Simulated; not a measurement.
# TiTe2, a composed functional: a self-consistent calculation at fixed positions

Program: an electronic-structure code (development build), plane waves with its own PAW datasets. The cell is strained, with displaced atoms. It was generated, and needn't be a real material.

## Input

Lengths are in Å, energies in eV and positions fractional. Keys for the starting density, mixing and convergence are left out.

```yaml
crystal:
  lattice:
    - [3.810711, -0.009938, -0.003642]
    - [-1.913963, 3.301284, 0.059761]
    - [-0.006267, 0.115101, 6.505992]
  atoms:
    - { symbol: Ti, position: [0.008909, 0.016313, 0.997544], spin: 1.0 }
    - { symbol: Te, position: [0.688077, 0.348189, 0.251045] }
    - { symbol: Te, position: [0.322767, 0.643134, 0.734554] }
kpoints:
  mp_grid: { grid: [6, 6, 3], shift: [0, 0, 0] }
magnetization:
  spin_polarized: true
scf:
  occupations: { method: fermi_dirac }
hamiltonian:
  pseudopotentials: { kind: paw }
  xc:
    exchange: pbe
    correlation: pbe
    exx: { coeff: 0.139, omega: 0.286 }
basis:
  ecutwfc: 420
```

## Result

- Free energy: -16466.2459 eV per cell, -5488.7486 eV per atom (its zero depends on the PAW datasets)
- Energy extrapolated to zero smearing: -16466.2247 eV per cell
- Valence electrons: 44
- k-points at the start of the run: 56
- Spin: collinear, with every site's spin moment under 0.01 μB

Electrons near each atom are the smooth valence density's integral over a sphere (radii in Å: Ti 1.40, Te 1.40). The spheres may overlap, only waves up to 11 Å⁻¹ are summed, and the values aren't ionic charges.

| Atom | Electrons |
|---|---|
| Ti 1 | 10.81 |
| Te 2 | 14.18 |
| Te 3 | 14.16 |

Long-wave Fourier components of the smooth valence density, as its integral over the cell times exp(-iG·r), in electrons:

| h k l | d, Å | Re | Im |
|---|---|---|---|
| 0 0 1 | 6.503 | 9.05 | 0.10 |
| 1 -1 0 | 3.306 | -2.04 | 0.97 |
| 0 1 0 | 3.295 | -4.49 | -1.14 |
| 1 0 0 | 3.291 | -0.59 | -0.15 |
| 0 0 2 | 3.252 | -12.3 | -1.57 |
| 0 1 1 | 2.982 | -7.19 | -1.68 |
| 1 -1 -1 | 2.970 | 23.8 | -1.55 |
| 1 0 1 | 2.956 | 24.4 | -0.10 |
| 1 -1 1 | 2.925 | -8.58 | 0.70 |
| 1 0 -1 | 2.918 | -9.24 | 0.79 |
| 0 1 -1 | 2.898 | 22.0 | -1.11 |
| 0 1 2 | 2.356 | 15.7 | 0.74 |
| 1 -1 -2 | 2.341 | 11.4 | -0.79 |
| 1 0 2 | 2.332 | 10.3 | 0.12 |

This state isn't known to be the ground state.
